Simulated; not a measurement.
# V4O6, a composed functional: a self-consistent calculation at fixed positions

Program: an electronic-structure code (development build), plane waves with its own PAW datasets. The cell matches entry 9014898 of the Crystallography Open Database, at 0.971 times its volume per atom.

## Input

Lengths are in Å, energies in eV and positions fractional. Keys for the starting density, mixing and convergence are left out.

```yaml
crystal:
  lattice:
    - [4.872104, 0.0, 0.0]
    - [-2.436052, 1.406453, 4.614304]
    - [-2.436052, -4.219368, 0.0]
  atoms:
    - { symbol: V, position: [0.6894, 0.0341, 0.3447] }
    - { symbol: V, position: [0.3106, 0.4659, 0.1553] }
    - { symbol: V, position: [0.3106, 0.9659, 0.6553] }
    - { symbol: V, position: [0.6894, 0.5341, 0.8447] }
    - { symbol: O, position: [0.8135, 0.75, 0.25] }
    - { symbol: O, position: [0.1865, 0.75, 0.9365] }
    - { symbol: O, position: [0.5, 0.75, 0.5635] }
    - { symbol: O, position: [0.1865, 0.25, 0.75] }
    - { symbol: O, position: [0.8135, 0.25, 0.0635] }
    - { symbol: O, position: [0.5, 0.25, 0.4365] }
kpoints:
  mp_grid: { grid: [5, 4, 5], shift: [0.5, 0.0, 0.0] }
magnetization:
  spin_polarized: false
scf:
  occupations: { method: fermi_dirac }
  lower_state_search: "off"
hamiltonian:
  pseudopotentials: { kind: paw }
  xc: { exchange: rpw86, correlation: lda }
basis:
  ecutwfc: 420
```

## Result

- Free energy: -15328.3473 eV per cell, -1532.8347 eV per atom (its zero depends on the PAW datasets)
- Energy extrapolated to zero smearing: -15328.1552 eV per cell
- Valence electrons: 88
- k-points at the start of the run: 33
- Spin: not polarised

Electrons near each atom are the smooth valence density's integral over a sphere (radii in Å: V 1.40, O 0.95). The spheres may overlap, only waves up to 11 Å⁻¹ are summed, and the values aren't ionic charges.

| Atom | Electrons |
|---|---|
| V 1 | 13.15 |
| V 2 | 13.15 |
| V 3 | 13.15 |
| V 4 | 13.15 |
| O 5 | 5.86 |
| O 6 | 5.86 |
| O 7 | 5.86 |
| O 8 | 5.86 |
| O 9 | 5.86 |
| O 10 | 5.86 |

Long-wave Fourier components of the smooth valence density, as its integral over the cell times exp(-iG·r), in electrons:

| h k l | d, Å | Re | Im |
|---|---|---|---|
| 0 1 -1 | 3.603 | -16.0 | 0.00 |
| 1 0 0 | 3.603 | -16.0 | 0.00 |
| 1 -1 -1 | 3.603 | -16.0 | 0.00 |
| 0 1 1 | 2.676 | -20.2 | 0.00 |
| 1 1 -1 | 2.676 | -20.2 | 0.00 |
| 1 -2 0 | 2.676 | -20.2 | 0.00 |
| 1 0 -2 | 2.436 | 16.9 | 0.00 |
| 1 -1 1 | 2.436 | 16.9 | 0.00 |
| 2 -1 -1 | 2.436 | 16.9 | 0.00 |
| 0 2 0 | 2.307 | 2.44 | 0.00 |
| 1 0 1 | 2.154 | 17.4 | 0.00 |
| 1 1 -2 | 2.154 | 17.4 | 0.00 |
| 1 -2 1 | 2.154 | -17.4 | 0.00 |
| 1 -1 -2 | 2.154 | -17.4 | 0.00 |

This state isn't known to be the ground state.
